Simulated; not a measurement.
# Ba4In2Ge4, a composed functional: a self-consistent calculation at fixed positions

Program: an electronic-structure code (development build), plane waves with its own PAW datasets. The cell is a known structure type with other elements put in, then strained and with its atoms displaced. It was generated, and needn't be a real material.

## Input

Lengths are in Å, energies in eV and positions fractional. Keys for the starting density, mixing and convergence are left out.

```yaml
crystal:
  lattice:
    - [7.613229, 0.085425, 0.074786]
    - [0.085425, 7.720457, 0.228568]
    - [0.0432, 0.132032, 4.510425]
  atoms:
    - { symbol: Ba, position: [0.181571, 0.69002, 0.497053] }
    - { symbol: Ba, position: [0.315238, 0.199058, 0.447345] }
    - { symbol: Ba, position: [0.818261, 0.356241, 0.546127] }
    - { symbol: Ba, position: [0.679635, 0.824884, 0.438527] }
    - { symbol: In, position: [0.967522, 0.98914, 0.004701] }
    - { symbol: In, position: [0.46624, 0.48861, 0.987271] }
    - { symbol: Ge, position: [0.372618, 0.847248, 0.014135] }
    - { symbol: Ge, position: [0.100437, 0.360616, 0.001804] }
    - { symbol: Ge, position: [0.593884, 0.101692, 0.976849] }
    - { symbol: Ge, position: [0.839704, 0.633437, 0.014831] }
kpoints:
  mp_grid: { grid: [3, 3, 4], shift: [0.0, 0.5, 0.5] }
magnetization:
  spin_polarized: false
scf:
  occupations: { method: fermi_dirac }
  lower_state_search: "off"
hamiltonian:
  pseudopotentials: { kind: paw }
  xc: { exchange: { b88: 0.5, rpw86: 0.5 }, correlation: pbe }
basis:
  ecutwfc: 420
```

## Result

- Free energy: -52484.5209 eV per cell, -5248.4521 eV per atom (its zero depends on the PAW datasets)
- Energy extrapolated to zero smearing: -52484.4012 eV per cell
- Valence electrons: 122
- k-points at the start of the run: 18
- Spin: not polarised

Electrons near each atom are the smooth valence density's integral over a sphere (radii in Å: Ba 1.40, In 1.40, Ge 1.40). The spheres may overlap, only waves up to 11 Å⁻¹ are summed, and the values aren't ionic charges.

| Atom | Electrons |
|---|---|
| Ba 1 | 7.50 |
| Ba 2 | 7.51 |
| Ba 3 | 7.52 |
| Ba 4 | 7.58 |
| In 5 | 11.46 |
| In 6 | 11.51 |
| Ge 7 | 13.03 |
| Ge 8 | 12.98 |
| Ge 9 | 12.96 |
| Ge 10 | 13.01 |

Long-wave Fourier components of the smooth valence density, as its integral over the cell times exp(-iG·r), in electrons:

| h k l | d, Å | Re | Im |
|---|---|---|---|
| 0 1 0 | 7.709 | -0.93 | 3.30 |
| 1 0 0 | 7.611 | -2.37 | 1.05 |
| 1 1 0 | 5.475 | -11.2 | 0.02 |
| 1 -1 0 | 5.359 | -4.85 | 3.63 |
| 0 0 1 | 4.504 | 43.4 | -2.70 |
| 0 1 1 | 3.992 | 5.91 | -0.20 |
| 1 0 1 | 3.908 | -3.88 | 0.95 |
| 0 2 0 | 3.855 | 2.52 | 4.80 |
| 1 0 -1 | 3.845 | -0.33 | 1.46 |
| 2 0 0 | 3.805 | 6.11 | 7.38 |
| 0 1 -1 | 3.793 | -1.97 | 3.31 |
| 1 1 1 | 3.576 | -3.55 | 4.52 |
| 1 -1 -1 | 3.496 | 1.24 | 8.33 |
| 1 2 0 | 3.469 | 14.3 | 11.5 |

This state isn't known to be the ground state.
